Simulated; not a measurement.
# Nb2N2, PBE +U with spin-orbit coupling: a self-consistent calculation at fixed positions

Program: an electronic-structure code (development build), plane waves with its own PAW datasets. The cell is strained, with displaced atoms. It was generated, and needn't be a real material.

## Input

Lengths are in Å, energies in eV and positions fractional. Keys for the starting density, mixing and convergence are left out.

```yaml
crystal:
  lattice:
    - [-2.1223, 4.205557, 2.195121]
    - [2.140492, 0.037329, 2.138654]
    - [2.167812, 2.120531, 0.010008]
  atoms:
    - { symbol: Nb, position: [0.256872, 0.754183, 0.475626], spin: 1, spin_axis: [0.71486, 0.69926, 0.0033] }
    - { symbol: Nb, position: [0.742275, 0.212673, 0.521661], spin: 1, spin_axis: [0.71486, 0.69926, 0.0033] }
    - { symbol: "N", position: [0.002577, 0.981306, 0.022414] }
    - { symbol: "N", position: [0.488202, 0.522021, 0.988851] }
kpoints:
  mp_grid: { grid: [4, 7, 7], shift: [0.0, 0.0, 0.0] }
magnetization:
  noncollinear: true
  spin_orbit: true
scf:
  occupations: { method: fermi_dirac }
hamiltonian:
  pseudopotentials: { kind: paw_fr }
  xc: pbe
  hubbard:
    projectors: all-electron-ortho-atomic
    sites: [{ species: Nb, l: d, u_eff: 3.86 }]
basis:
  ecutwfc: 420
```

## Result

- Free energy: -9868.5395 eV per cell, -2467.1349 eV per atom (its zero depends on the PAW datasets)
- Energy extrapolated to zero smearing: -9868.5156 eV per cell
- Valence electrons: 36
- k-points at the start of the run: 196
- Spin: spinor wavefunctions, with every site's spin moment under 0.01 μB

Electrons near each atom are the smooth valence density's integral over a sphere (radii in Å: Nb 1.40, N 1.02). The spheres may overlap, only waves up to 11 Å⁻¹ are summed, and the values aren't ionic charges.

| Atom | Electrons |
|---|---|
| Nb 1 | 12.22 |
| Nb 2 | 12.07 |
| N 3 | 5.24 |
| N 4 | 5.33 |

Eigenvalues of the Hubbard occupation matrices (spin and orbital together):

- Nb 1 4d: 0.31 0.31 0.34 0.34 0.41 0.41 0.44 0.44 0.47 0.47
- Nb 2 4d: 0.31 0.31 0.32 0.32 0.43 0.43 0.46 0.47 0.49 0.49

Long-wave Fourier components of the smooth valence density, as its integral over the cell times exp(-iG·r), in electrons:

| h k l | d, Å | Re | Im |
|---|---|---|---|
| 1 0 0 | 4.941 | -0.91 | -0.38 |
| 0 1 1 | 2.597 | 0.18 | 0.15 |
| 0 1 0 | 2.562 | 1.49 | 0.92 |
| 1 0 1 | 2.546 | -1.12 | -0.90 |
| 1 1 1 | 2.485 | -4.89 | -1.35 |
| 2 0 0 | 2.470 | -4.89 | 0.28 |
| 0 0 1 | 2.469 | -4.82 | -0.30 |
| 1 -1 0 | 2.427 | -4.74 | 1.28 |
| 1 -1 -1 | 2.149 | 13.2 | -0.58 |
| 1 1 0 | 2.147 | 13.0 | 0.98 |
| 2 0 1 | 2.102 | 12.6 | 0.22 |
| 1 0 -1 | 1.977 | 1.37 | 0.26 |
| 2 1 1 | 1.970 | 0.56 | -0.23 |
| 2 -1 0 | 1.927 | -0.21 | -0.87 |

This state isn't known to be the ground state.
